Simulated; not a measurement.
# Au4Ge2, r2SCAN: a self-consistent calculation at fixed positions

Program: an electronic-structure code (development build), plane waves with its own PAW datasets. The cell is a known structure type with other elements put in, then strained and with its atoms displaced. It was generated, and needn't be a real material.

## Input

Lengths are in Å, energies in eV and positions fractional. Keys for the starting density, mixing and convergence are left out.

```yaml
crystal:
  lattice:
    - [-2.02181, 3.571985, 3.90308]
    - [4.208115, 0.037924, 0.060138]
    - [2.083885, 3.44269, -3.742367]
  atoms:
    - { symbol: Au, position: [0.587801, 0.583457, 0.410994] }
    - { symbol: Au, position: [0.215571, 0.729675, 0.784534] }
    - { symbol: Ge, position: [0.647731, 0.318035, 0.000235] }
    - { symbol: Ge, position: [0.002339, 0.338155, 0.361991] }
    - { symbol: Au, position: [0.203902, 0.972372, 0.206939] }
    - { symbol: Au, position: [0.807737, 0.001254, 0.79835] }
kpoints:
  mp_grid: { grid: [4, 5, 4], shift: [0.5, 0.0, 0.5] }
magnetization:
  spin_polarized: false
scf:
  occupations: { method: fermi_dirac }
  lower_state_search: "off"
hamiltonian:
  pseudopotentials: { kind: paw }
  xc: r2scan
basis:
  ecutwfc: 500
```

## Result

- Free energy: -61258.2121 eV per cell, -10209.7020 eV per atom (its zero depends on the PAW datasets)
- Energy extrapolated to zero smearing: -61258.1769 eV per cell
- Valence electrons: 104
- k-points at the start of the run: 40
- Spin: not polarised

Electrons near each atom are the smooth valence density's integral over a sphere (radii in Å: Au 1.40, Ge 1.40). The spheres may overlap, only waves up to 11 Å⁻¹ are summed, and the values aren't ionic charges.

| Atom | Electrons |
|---|---|
| Au 1 | 17.73 |
| Au 2 | 17.73 |
| Ge 3 | 12.99 |
| Ge 4 | 13.06 |
| Au 5 | 18.00 |
| Au 6 | 18.00 |

Long-wave Fourier components of the smooth valence density, as its integral over the cell times exp(-iG·r), in electrons:

| h k l | d, Å | Re | Im |
|---|---|---|---|
| 1 0 0 | 5.300 | 4.89 | 1.84 |
| 0 0 1 | 5.072 | 3.15 | -2.21 |
| 1 0 -1 | 3.849 | 8.00 | -1.90 |
| 0 1 0 | 3.734 | 3.52 | 3.93 |
| 1 -1 -1 | 3.650 | 3.01 | -1.70 |
| 0 1 1 | 3.634 | 2.30 | 2.79 |
| 1 -1 0 | 3.580 | -4.25 | -2.51 |
| 1 0 1 | 3.504 | -8.14 | 1.75 |
| 1 1 0 | 2.705 | 27.6 | -11.1 |
| 2 0 0 | 2.650 | -14.8 | -21.3 |
| 0 1 -1 | 2.622 | 23.6 | -12.0 |
| 2 -1 -1 | 2.621 | 24.5 | -12.1 |
| 1 1 1 | 2.603 | -19.6 | 24.9 |
| 1 -1 -2 | 2.583 | 23.6 | -9.25 |

This state isn't known to be the ground state.
